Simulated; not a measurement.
# B2Br6, r2SCAN: a self-consistent calculation at fixed positions

Program: an electronic-structure code (development build), plane waves with its own PAW datasets. The cell is a slab in vacuum. It was generated, and needn't be a real material.

## Input

Lengths are in Å, energies in eV and positions fractional. Keys for the starting density, mixing and convergence are left out.

```yaml
crystal:
  lattice:
    - [8.998465, 0.0, 0.0]
    - [2.763303, 8.925656, 0.0]
    - [0.0, 0.0, 19.55948179]
  atoms:
    - { symbol: B, position: [0.016681, 0.714493, 0.56542816] }
    - { symbol: B, position: [0.495235, 0.804602, 0.47659186] }
    - { symbol: Br, position: [0.065135, 0.750318, 0.45907146] }
    - { symbol: Br, position: [0.376318, 0.002977, 0.43457184] }
    - { symbol: Br, position: [0.425358, 0.421479, 0.44614372] }
    - { symbol: Br, position: [0.022358, 0.355934, 0.43728358] }
    - { symbol: Br, position: [0.759188, 0.090029, 0.44762414] }
    - { symbol: Br, position: [0.659595, 0.695017, 0.43853727] }
kpoints:
  mp_grid: { grid: [2, 2, 1], shift: [0.0, 0.5, 0.0] }
magnetization:
  spin_polarized: false
scf:
  occupations: { method: fermi_dirac, width: 0.0768 }
  lower_state_search: "off"
hamiltonian:
  pseudopotentials: { kind: paw }
  xc: r2scan
efield:
  axis: 3
  dipole_correction: true
  amplitude: -0.086
basis:
  ecutwfc: 500
```

## Result

- Free energy: -17062.5445 eV per cell, -2132.8181 eV per atom (its zero depends on the PAW datasets)
- Energy extrapolated to zero smearing: -17062.4095 eV per cell
- Valence electrons: 48
- k-points at the start of the run: 2
- Spin: not polarised

Electrons near each atom are the smooth valence density's integral over a sphere (radii in Å: B 1.15, Br 1.40). The spheres may overlap, only waves up to 11 Å⁻¹ are summed, and the values aren't ionic charges.

| Atom | Electrons |
|---|---|
| B 1 | 1.97 |
| B 2 | 2.82 |
| Br 3 | 5.99 |
| Br 4 | 5.99 |
| Br 5 | 5.81 |
| Br 6 | 5.82 |
| Br 7 | 5.80 |
| Br 8 | 6.28 |

Long-wave Fourier components of the smooth valence density, as its integral over the cell times exp(-iG·r), in electrons:

| h k l | d, Å | Re | Im |
|---|---|---|---|
| 0 0 1 | 19.559 | -44.1 | -13.4 |
| 0 0 2 | 9.780 | 33.6 | 23.7 |
| 0 1 0 | 8.926 | 0.23 | 5.26 |
| 1 0 0 | 8.596 | -0.86 | 0.58 |
| 0 1 1 | 8.120 | -1.23 | -5.47 |
| 0 1 -1 | 8.120 | 0.73 | -4.61 |
| 1 0 1 | 7.870 | 1.22 | 1.74 |
| 1 0 -1 | 7.870 | 0.42 | -2.82 |
| 1 1 0 | 7.377 | -3.86 | 2.76 |
| 1 1 1 | 6.902 | 1.62 | -1.01 |
| 1 1 -1 | 6.902 | 4.92 | -4.49 |
| 0 1 2 | 6.593 | 1.78 | 5.17 |
| 0 1 -2 | 6.593 | -1.20 | 3.70 |
| 0 0 3 | 6.520 | -19.7 | -28.6 |

This state isn't known to be the ground state.
